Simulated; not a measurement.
# SmCd, a composed functional: a self-consistent calculation at fixed positions

Program: an electronic-structure code (development build), plane waves with its own PAW datasets. The cell matches entry 1524195 of the Crystallography Open Database, at 0.978 times its volume per atom.

## Input

Lengths are in Å, energies in eV and positions fractional. Keys for the starting density, mixing and convergence are left out.

```yaml
crystal:
  lattice:
    - [3.77156712, 0.0, 0.0]
    - [0.0, 3.77156712, 0.0]
    - [0.0, 0.0, 3.77156712]
  atoms:
    - { symbol: Sm, position: [0.5, 0.5, 0.5], spin: 5.0 }
    - { symbol: Cd, position: [0.0, 0.0, 0.0], spin: 0.0 }
kpoints:
  mp_grid: { grid: [3, 3, 3], shift: [0, 0, 0] }
magnetization:
  spin_polarized: true
scf:
  occupations: { method: fermi_dirac }
hamiltonian:
  pseudopotentials: { kind: paw }
  xc: { exchange: pbe, correlation: pbe, exx: { coeff: 0.06 } }
basis:
  ecutwfc: 420
```

## Result

The hybrid ran on the mesh above. Its free energy and density were then corrected to a 5×5×5 mesh, by adding the change that a PBE run showed between the two meshes.

- Free energy: -16500.3496 eV per cell, -8250.1748 eV per atom (its zero depends on the PAW datasets)
- Valence electrons: 36
- Spin: collinear
- Total spin moment of the cell: about 5.9 μB

Electrons near each atom are the smooth valence density's integral over a sphere (radii in Å: Sm 1.40, Cd 1.40). The spheres may overlap, only waves up to 11 Å⁻¹ are summed, and the values aren't ionic charges. The spin moments are the program's own, from other spheres that don't overlap.

| Atom | Electrons | Spin moment, μB |
|---|---|---|
| Sm 1 | 13.75 | 5.55 |
| Cd 2 | 18.83 | -0.02 |

Long-wave Fourier components of the smooth valence density, as its integral over the cell times exp(-iG·r), in electrons:

| h k l | d, Å | Re | Im |
|---|---|---|---|
| 0 0 1 | 3.772 | 4.86 | 0.00 |
| 0 1 0 | 3.772 | 4.87 | 0.00 |
| 1 0 0 | 3.772 | 4.88 | 0.00 |
| 0 1 1 | 2.667 | 20.0 | 0.00 |
| 0 1 -1 | 2.667 | 20.0 | 0.00 |
| 1 0 1 | 2.667 | 20.0 | 0.00 |
| 1 0 -1 | 2.667 | 20.0 | 0.00 |
| 1 1 0 | 2.667 | 20.0 | 0.00 |
| 1 -1 0 | 2.667 | 20.0 | 0.00 |
| 1 1 1 | 2.178 | 4.07 | 0.00 |
| 1 1 -1 | 2.178 | 4.07 | 0.00 |
| 1 -1 1 | 2.178 | 4.07 | 0.00 |
| 1 -1 -1 | 2.178 | 4.07 | 0.00 |
| 0 0 2 | 1.886 | 13.2 | 0.00 |

This state isn't known to be the ground state. An open f shell has many self-consistent states, and a run often ends in a higher one.
